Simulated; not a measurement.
# Ca2Re2F10, a composed functional: a self-consistent calculation at fixed positions

Program: an electronic-structure code (development build), plane waves with its own PAW datasets. The cell is a known structure type with other elements put in, at an estimated volume. It was generated, and needn't be a real material.

## Input

Lengths are in Å, energies in eV and positions fractional. Keys for the starting density, mixing and convergence are left out.

```yaml
crystal:
  lattice:
    - [4.403026, 3.192598, 0.0]
    - [4.403026, -3.192598, 0.0]
    - [3.14405, 0.0, -6.730171]
  atoms:
    - { symbol: Ca, position: [0.5424, 0.4576, 0.75] }
    - { symbol: Ca, position: [0.4576, 0.5424, 0.25] }
    - { symbol: Re, position: [0.0, 0.0, 0.0] }
    - { symbol: Re, position: [0.0, 0.0, 0.5] }
    - { symbol: F, position: [0.9422, 0.0578, 0.75] }
    - { symbol: F, position: [0.0578, 0.9422, 0.25] }
    - { symbol: F, position: [0.7283, 0.2945, 0.0263] }
    - { symbol: F, position: [0.7055, 0.2717, 0.4737] }
    - { symbol: F, position: [0.2717, 0.7055, 0.9737] }
    - { symbol: F, position: [0.2945, 0.7283, 0.5263] }
    - { symbol: F, position: [0.7611, 0.7967, 0.113] }
    - { symbol: F, position: [0.2033, 0.2389, 0.387] }
    - { symbol: F, position: [0.2389, 0.2033, 0.887] }
    - { symbol: F, position: [0.7967, 0.7611, 0.613] }
kpoints:
  mp_grid: { grid: [4, 4, 3], shift: [0.0, 0.0, 0.0] }
magnetization:
  spin_polarized: false
scf:
  occupations: { method: fermi_dirac, width: 0.1145 }
  lower_state_search: "off"
hamiltonian:
  pseudopotentials: { kind: paw }
  xc: { exchange: { slater: 0.15, pbe: 0.85 }, correlation: pbe }
basis:
  ecutwfc: 420
```

## Result

- Free energy: -33293.0142 eV per cell, -2378.0724 eV per atom (its zero depends on the PAW datasets)
- Energy extrapolated to zero smearing: -33292.7580 eV per cell
- Valence electrons: 120
- k-points at the start of the run: 17
- Spin: not polarised

Electrons near each atom are the smooth valence density's integral over a sphere (radii in Å: Ca 1.40, Re 1.40, F 0.96). The spheres may overlap, only waves up to 11 Å⁻¹ are summed, and the values aren't ionic charges.

| Atom | Electrons |
|---|---|
| Ca 1 | 8.57 |
| Ca 2 | 8.57 |
| Re 3 | 15.97 |
| Re 4 | 15.97 |
| F 5 | 6.90 |
| F 6 | 6.90 |
| F 7 | 6.86 |
| F 8 | 6.86 |
| F 9 | 6.86 |
| F 10 | 6.86 |
| F 11 | 6.89 |
| F 12 | 6.89 |
| F 13 | 6.89 |
| F 14 | 6.89 |

Long-wave Fourier components of the smooth valence density, as its integral over the cell times exp(-iG·r), in electrons:

| h k l | d, Å | Re | Im |
|---|---|---|---|
| 0 1 0 | 4.985 | 19.9 | 0.00 |
| 1 0 0 | 4.985 | 19.9 | 0.00 |
| 0 1 1 | 4.635 | 4.28 | 0.00 |
| 1 0 1 | 4.635 | -4.28 | 0.00 |
| 1 1 0 | 3.989 | 47.9 | 0.00 |
| 0 1 -1 | 3.579 | -3.11 | 0.00 |
| 1 0 -1 | 3.579 | 3.11 | 0.00 |
| 1 1 2 | 3.369 | 20.0 | 0.00 |
| 0 0 2 | 3.365 | 19.9 | 0.00 |
| 0 1 2 | 3.211 | 36.7 | 0.00 |
| 1 0 2 | 3.211 | 36.7 | 0.00 |
| 1 -1 0 | 3.193 | 37.5 | 0.00 |
| 1 -1 1 | 2.885 | 0.18 | 0.00 |
| 1 -1 -1 | 2.885 | -0.18 | 0.00 |

This state isn't known to be the ground state.
